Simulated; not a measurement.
# Ti2O4, PBE +U: a self-consistent calculation at fixed positions

Program: an electronic-structure code (development build), plane waves with its own PAW datasets. The cell is strained, with displaced atoms. It was generated, and needn't be a real material.

## Input

Lengths are in Å, energies in eV and positions fractional. Keys for the starting density, mixing and convergence are left out.

```yaml
crystal:
  lattice:
    - [-1.94962935, 1.91786847, 4.6639315]
    - [1.90706899, -1.93125562, 4.65233584]
    - [1.80607822, 1.78770449, -4.66925258]
  atoms:
    - { symbol: Ti, position: [0.00011142, 0.97925468, 0.00868953], spin: 1.0 }
    - { symbol: Ti, position: [0.78885324, 0.28124953, 0.5236649], spin: 1.0 }
    - { symbol: O, position: [0.2093963, 0.17893441, 0.01569675] }
    - { symbol: O, position: [0.93711823, 0.44548742, 0.5240521] }
    - { symbol: O, position: [0.5891363, 0.0433202, 0.49643056] }
    - { symbol: O, position: [0.82578733, 0.79118812, 0.99727888] }
kpoints:
  mp_grid: { grid: [5, 5, 7], shift: [0.0, 0.0, 0.0] }
magnetization:
  spin_polarized: true
scf:
  occupations: { method: fermi_dirac }
hamiltonian:
  pseudopotentials: { kind: paw }
  xc: pbe
  hubbard:
    projectors: all-electron-ortho-atomic
    sites: [{ species: Ti, l: d, u_eff: 5.9 }]
basis:
  ecutwfc: 420
```

## Result

- Free energy: -7260.4779 eV per cell, -1210.0797 eV per atom (its zero depends on the PAW datasets)
- Energy extrapolated to zero smearing: -7260.4779 eV per cell
- Valence electrons: 48
- k-points at the start of the run: 88
- Spin: collinear, with every site's spin moment under 0.01 μB

Electrons near each atom are the smooth valence density's integral over a sphere (radii in Å: Ti 1.40, O 0.95). The spheres may overlap, only waves up to 11 Å⁻¹ are summed, and the values aren't ionic charges.

| Atom | Electrons |
|---|---|
| Ti 1 | 12.97 |
| Ti 2 | 14.03 |
| O 3 | 5.83 |
| O 4 | 6.37 |
| O 5 | 5.81 |
| O 6 | 6.10 |

Long-wave Fourier components of the smooth valence density, as its integral over the cell times exp(-iG·r), in electrons:

| h k l | d, Å | Re | Im |
|---|---|---|---|
| 1 1 -1 | 4.658 | -0.60 | 4.12 |
| 1 0 -1 | 3.454 | 11.1 | -13.0 |
| 0 1 -1 | 3.441 | 11.5 | 13.5 |
| 1 0 0 | 3.433 | 13.5 | 11.7 |
| 0 1 0 | 3.432 | 9.74 | -9.30 |
| 1 -1 0 | 2.724 | -0.08 | -1.31 |
| 0 0 1 | 2.521 | 0.06 | 0.78 |
| 2 1 -2 | 2.391 | 0.82 | -0.40 |
| 1 2 -2 | 2.382 | -4.47 | 2.77 |
| 2 1 -1 | 2.374 | -3.77 | 4.15 |
| 1 2 -1 | 2.369 | 1.82 | -0.83 |
| 2 0 -1 | 2.356 | 2.27 | -0.31 |
| 0 2 -1 | 2.347 | 0.13 | -1.62 |
| 2 2 -2 | 2.329 | 8.84 | -1.11 |

This state isn't known to be the ground state.
